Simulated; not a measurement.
# HoPb, a composed functional: a self-consistent calculation at fixed positions

Program: an electronic-structure code (development build), plane waves with its own PAW datasets. The cell is a known structure type with other elements put in, then strained and with its atoms displaced. It was generated, and needn't be a real material.

## Input

Lengths are in Å, energies in eV and positions fractional. Keys for the starting density, mixing and convergence are left out.

```yaml
crystal:
  lattice:
    - [4.287435, -0.04037, 0.016683]
    - [-0.04037, 4.476385, -0.057991]
    - [0.020716, -0.072014, 5.467688]
  atoms:
    - { symbol: Ho, position: [0.545124, 0.50582, 0.478815] }
    - { symbol: Pb, position: [0.972012, 0.017742, 0.005146] }
kpoints:
  mp_grid: { grid: [4, 4, 4], shift: [0.5, 0.5, 0.5] }
magnetization:
  spin_polarized: false
scf:
  occupations: { method: fermi_dirac, width: 0.0818 }
  lower_state_search: "off"
hamiltonian:
  pseudopotentials: { kind: paw }
  xc: { exchange: rpbe, correlation: lda }
basis:
  ecutwfc: 420
```

## Result

- Free energy: -23425.5062 eV per cell, -11712.7531 eV per atom (its zero depends on the PAW datasets)
- Energy extrapolated to zero smearing: -23425.2504 eV per cell
- Valence electrons: 35
- k-points at the start of the run: 32
- Spin: not polarised

Electrons near each atom are the smooth valence density's integral over a sphere (radii in Å: Ho 1.40, Pb 1.40). The spheres may overlap, only waves up to 11 Å⁻¹ are summed, and the values aren't ionic charges.

| Atom | Electrons |
|---|---|
| Ho 1 | 18.82 |
| Pb 2 | 11.92 |

Long-wave Fourier components of the smooth valence density, as its integral over the cell times exp(-iG·r), in electrons:

| h k l | d, Å | Re | Im |
|---|---|---|---|
| 0 0 1 | 5.466 | -6.29 | -2.75 |
| 0 1 0 | 4.475 | -6.34 | -0.55 |
| 1 0 0 | 4.287 | -5.76 | 6.36 |
| 0 1 -1 | 3.507 | 23.3 | -3.21 |
| 0 1 1 | 3.419 | 23.0 | 0.23 |
| 1 0 1 | 3.385 | 22.8 | -1.01 |
| 1 0 -1 | 3.361 | 21.5 | -4.22 |
| 1 -1 0 | 3.124 | 21.1 | -1.22 |
| 1 1 0 | 3.068 | 20.8 | -3.88 |
| 1 -1 1 | 2.740 | -6.35 | 3.17 |
| 0 0 2 | 2.733 | 19.0 | 2.97 |
| 1 1 -1 | 2.690 | -4.95 | 6.20 |
| 1 -1 -1 | 2.685 | -5.63 | 6.76 |
| 1 1 1 | 2.661 | -5.97 | 2.57 |

A later search on this cell and these settings reached a state 6.7 meV per atom lower, so the state above isn't the ground state.
